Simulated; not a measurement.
# SbS4Cu3, PBE: a self-consistent calculation at fixed positions

Program: an electronic-structure code (development build), plane waves with its own PAW datasets. The cell is strained, with displaced atoms. It was generated, and needn't be a real material.

## Input

Lengths are in Å, energies in eV and positions fractional. Keys for the starting density, mixing and convergence are left out.

```yaml
crystal:
  lattice:
    - [-0.022752, 5.319449, 0.014935]
    - [5.369923, -0.022752, 0.011551]
    - [2.662035, 2.633414, -5.384082]
  atoms:
    - { symbol: Sb, position: [0.005425, 0.004115, 0.008152] }
    - { symbol: S, position: [0.368024, 0.367237, 0.758454] }
    - { symbol: S, position: [0.634014, 0.151468, 0.238865] }
    - { symbol: S, position: [0.869114, 0.856453, 0.753437] }
    - { symbol: S, position: [0.127536, 0.637209, 0.239789] }
    - { symbol: Cu, position: [0.766507, 0.249274, 0.488677] }
    - { symbol: Cu, position: [0.220108, 0.730353, 0.532059] }
    - { symbol: Cu, position: [0.49928, 0.49379, 0.022131] }
kpoints:
  mp_grid: { grid: [4, 4, 4], shift: [0.5, 0.0, 0.5] }
magnetization:
  spin_polarized: false
scf:
  occupations: { method: fermi_dirac }
hamiltonian:
  pseudopotentials: { kind: paw }
  xc: pbe
basis:
  ecutwfc: 420
```

## Result

- Free energy: -29969.1869 eV per cell, -3746.1484 eV per atom (its zero depends on the PAW datasets)
- Energy extrapolated to zero smearing: -29969.1821 eV per cell
- Valence electrons: 96
- k-points at the start of the run: 32
- Spin: not polarised

Electrons near each atom are the smooth valence density's integral over a sphere (radii in Å: Sb 1.40, S 1.32, Cu 1.40). The spheres may overlap, only waves up to 11 Å⁻¹ are summed, and the values aren't ionic charges.

| Atom | Electrons |
|---|---|
| Sb 1 | 13.50 |
| S 2 | 5.54 |
| S 3 | 5.56 |
| S 4 | 5.51 |
| S 5 | 5.58 |
| Cu 6 | 18.67 |
| Cu 7 | 18.71 |
| Cu 8 | 18.88 |

Long-wave Fourier components of the smooth valence density, as its integral over the cell times exp(-iG·r), in electrons:

| h k l | d, Å | Re | Im |
|---|---|---|---|
| 0 0 1 | 5.397 | -3.89 | -0.76 |
| 0 1 0 | 4.816 | -7.77 | -1.15 |
| 0 1 1 | 4.800 | -8.37 | 0.75 |
| 1 0 0 | 4.782 | -0.20 | -0.15 |
| 1 0 1 | 4.761 | -5.44 | 1.12 |
| 1 -1 0 | 3.795 | -5.56 | -0.87 |
| 1 1 1 | 3.763 | -5.75 | -5.22 |
| 1 -1 -1 | 3.106 | 52.6 | -7.93 |
| 1 -1 1 | 3.103 | 52.6 | 5.35 |
| 1 1 0 | 3.097 | 52.7 | 14.1 |
| 1 1 2 | 3.077 | 52.7 | -16.5 |
| 0 1 -1 | 2.995 | 0.13 | -1.76 |
| 1 0 -1 | 2.988 | -14.0 | -2.79 |
| 0 1 2 | 2.983 | 1.01 | 1.82 |

This state isn't known to be the ground state.
